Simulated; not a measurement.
# YSbNi, HSE06: a self-consistent calculation at fixed positions

Program: an electronic-structure code (development build), plane waves with its own PAW datasets. The cell is strained, with displaced atoms. It was generated, and needn't be a real material.

## Input

Lengths are in Å, energies in eV and positions fractional. Keys for the starting density, mixing and convergence are left out.

```yaml
crystal:
  lattice:
    - [0.015505, 3.195103, 3.193619]
    - [3.219348, -0.007771, 3.216895]
    - [3.211851, 3.210882, -0.000274]
  atoms:
    - { symbol: "Y", position: [0.504119, 0.483481, 0.494396] }
    - { symbol: Sb, position: [0.036001, 0.980032, 0.972925] }
    - { symbol: Ni, position: [0.21108, 0.259686, 0.296467] }
kpoints:
  mp_grid: { grid: [3, 3, 3], shift: [0, 0, 0] }
magnetization:
  spin_polarized: false
scf:
  occupations: { method: gaussian, width: 0.0425 }
hamiltonian:
  pseudopotentials: { kind: paw }
  xc: hse06
basis:
  ecutwfc: 420
```

## Result

The hybrid ran on the mesh above. Its free energy and density were then corrected to a 5×5×5 mesh, by adding the change that a PBE run showed between the two meshes.

- Free energy: -16180.4171 eV per cell, -5393.4724 eV per atom (its zero depends on the PAW datasets)
- Valence electrons: 44
- k-points at the start of the run: 14
- Spin: not polarised

Electrons near each atom are the smooth valence density's integral over a sphere (radii in Å: Y 1.40, Sb 1.40, Ni 1.38). The spheres may overlap, only waves up to 11 Å⁻¹ are summed, and the values aren't ionic charges.

| Atom | Electrons |
|---|---|
| Y 1 | 8.92 |
| Sb 2 | 13.26 |
| Ni 3 | 17.82 |

Long-wave Fourier components of the smooth valence density, as the integral over the cell of the density times exp(-iG·r), in electrons:

| h k l | d, Å | Re | Im |
|---|---|---|---|
| 0 1 0 | 3.718 | 2.98 | -14.4 |
| 0 0 1 | 3.706 | -0.55 | -12.8 |
| 1 1 1 | 3.706 | 5.61 | 14.9 |
| 1 0 0 | 3.682 | 7.32 | -16.7 |
| 0 1 1 | 3.208 | 1.28 | 8.43 |
| 1 0 1 | 3.207 | 0.84 | 0.20 |
| 1 1 0 | 3.205 | 1.01 | -3.10 |
| 1 2 1 | 2.276 | 21.6 | 0.10 |
| 0 1 -1 | 2.275 | 21.7 | 2.63 |
| 1 1 2 | 2.271 | 20.7 | -2.43 |
| 1 -1 0 | 2.265 | 20.9 | 0.74 |
| 1 0 -1 | 2.259 | 19.6 | 3.15 |
| 2 1 1 | 2.259 | 21.5 | 0.83 |
| 1 2 0 | 1.940 | 1.70 | 9.79 |

This state isn't known to be the ground state. Spin polarisation was switched off, and a magnetic state may lie much lower.
